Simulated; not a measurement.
# V3Pb, a composed functional: a self-consistent calculation at fixed positions

Program: an electronic-structure code (development build), plane waves with its own PAW datasets. The cell is a known structure type with other elements put in, at an estimated volume. It was generated, and needn't be a real material.

## Input

Lengths are in Å, energies in eV and positions fractional. Keys for the starting density, mixing and convergence are left out.

```yaml
crystal:
  lattice:
    - [4.209572, 0.0, 0.0]
    - [0.0, 4.209572, 0.0]
    - [0.0, 0.0, 4.209572]
  atoms:
    - { symbol: V, position: [0.0, 0.5, 0.5], spin: 2.0 }
    - { symbol: V, position: [0.5, 0.0, 0.5], spin: 2.0 }
    - { symbol: V, position: [0.5, 0.5, 0.0], spin: 2.0 }
    - { symbol: Pb, position: [0.0, 0.0, 0.0] }
kpoints:
  mp_grid: { grid: [4, 4, 4], shift: [0, 0, 0] }
magnetization:
  spin_polarized: true
scf:
  occupations: { method: fermi_dirac }
hamiltonian:
  pseudopotentials: { kind: paw }
  xc:
    exchange: pbe
    correlation: pbe
    exx: { coeff: 0.323, omega: 0.259 }
basis:
  ecutwfc: 420
```

## Result

- Free energy: -20644.4564 eV per cell, -5161.1141 eV per atom (its zero depends on the PAW datasets)
- Energy extrapolated to zero smearing: -20644.4439 eV per cell
- Valence electrons: 53
- k-points at the start of the run: 10
- Spin: collinear
- Total spin moment of the cell: about 2.8 μB

Electrons near each atom are the smooth valence density's integral over a sphere (radii in Å: V 1.40, Pb 1.40). The spheres may overlap, only waves up to 11 Å⁻¹ are summed, and the values aren't ionic charges. The spin moments are the program's own, from other spheres that don't overlap.

| Atom | Electrons | Spin moment, μB |
|---|---|---|
| V 1 | 11.90 | 2.53 |
| V 2 | 11.90 | 2.53 |
| V 3 | 11.91 | -2.49 |
| Pb 4 | 12.38 | -0.03 |

Long-wave Fourier components of the smooth valence density, as the integral over the cell of the density times exp(-iG·r), in electrons:

| h k l | d, Å | Re | Im |
|---|---|---|---|
| 0 0 1 | 4.210 | -0.19 | 0.00 |
| 0 1 0 | 4.210 | -0.20 | 0.00 |
| 1 0 0 | 4.210 | -0.20 | 0.00 |
| 0 1 1 | 2.977 | -0.74 | 0.00 |
| 0 1 -1 | 2.977 | -0.74 | 0.00 |
| 1 0 1 | 2.977 | -0.74 | 0.00 |
| 1 0 -1 | 2.977 | -0.74 | 0.00 |
| 1 1 0 | 2.977 | -0.71 | 0.00 |
| 1 -1 0 | 2.977 | -0.71 | 0.00 |
| 1 1 1 | 2.430 | 26.7 | 0.00 |
| 1 1 -1 | 2.430 | 26.7 | 0.00 |
| 1 -1 1 | 2.430 | 26.7 | 0.00 |
| 1 -1 -1 | 2.430 | 26.7 | 0.00 |
| 0 0 2 | 2.105 | 22.8 | 0.00 |

This state isn't known to be the ground state.
